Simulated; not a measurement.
# NaAlS2, PBE: a self-consistent calculation at fixed positions

Program: an electronic-structure code (development build), plane waves with its own PAW datasets. The cell is a known structure type with other elements put in, at an estimated volume. It was generated, and needn't be a real material.

## Input

Lengths are in Å, energies in eV and positions fractional. Keys for the starting density, mixing and convergence are left out.

```yaml
crystal:
  lattice:
    - [1.679191, 2.908444, 0.0]
    - [-1.679191, 2.908444, 0.0]
    - [0.0, -1.938962, 6.198406]
  atoms:
    - { symbol: Na, position: [0.0, 0.0, 0.0] }
    - { symbol: Al, position: [0.5, 0.5, 0.5] }
    - { symbol: S, position: [0.228, 0.228, 0.684] }
    - { symbol: S, position: [0.772, 0.772, 0.316] }
kpoints:
  mp_grid: { grid: [6, 6, 3], shift: [0.5, 0.5, 0.5] }
magnetization:
  spin_polarized: false
scf:
  occupations: { method: cold, width: 0.1704 }
  lower_state_search: "off"
hamiltonian:
  pseudopotentials: { kind: paw }
  xc: pbe
basis:
  ecutwfc: 420
```

## Result

- Free energy: -3831.6045 eV per cell, -957.9011 eV per atom (its zero depends on the PAW datasets)
- Energy extrapolated to zero smearing: -3831.6045 eV per cell
- Valence electrons: 24
- k-points at the start of the run: 33
- Spin: not polarised

Electrons near each atom are the smooth valence density's integral over a sphere (radii in Å: Na 1.40, Al 1.40, S 1.32). The spheres may overlap, only waves up to 11 Å⁻¹ are summed, and the values aren't ionic charges.

| Atom | Electrons |
|---|---|
| Na 1 | 8.42 |
| Al 2 | 3.13 |
| S 3 | 5.74 |
| S 4 | 5.74 |

Long-wave Fourier components of the smooth valence density, as the integral over the cell of the density times exp(-iG·r), in electrons:

| h k l | d, Å | Re | Im |
|---|---|---|---|
| 0 0 1 | 6.198 | 2.08 | 0.00 |
| 0 0 2 | 3.099 | 3.44 | 0.00 |
| 0 1 0 | 2.873 | 6.79 | 0.00 |
| 1 0 0 | 2.873 | 6.79 | 0.00 |
| 1 1 -1 | 2.873 | 6.79 | 0.00 |
| 0 1 -1 | 2.776 | 2.23 | 0.00 |
| 1 0 -1 | 2.776 | 2.23 | 0.00 |
| 1 1 0 | 2.776 | 2.23 | 0.00 |
| 0 1 1 | 2.466 | 9.28 | 0.00 |
| 1 0 1 | 2.466 | 9.28 | 0.00 |
| 1 1 -2 | 2.466 | 9.28 | 0.00 |
| 0 1 -2 | 2.291 | 7.68 | 0.00 |
| 1 0 -2 | 2.291 | 7.68 | 0.00 |
| 1 1 1 | 2.291 | 7.68 | 0.00 |

This state isn't known to be the ground state.
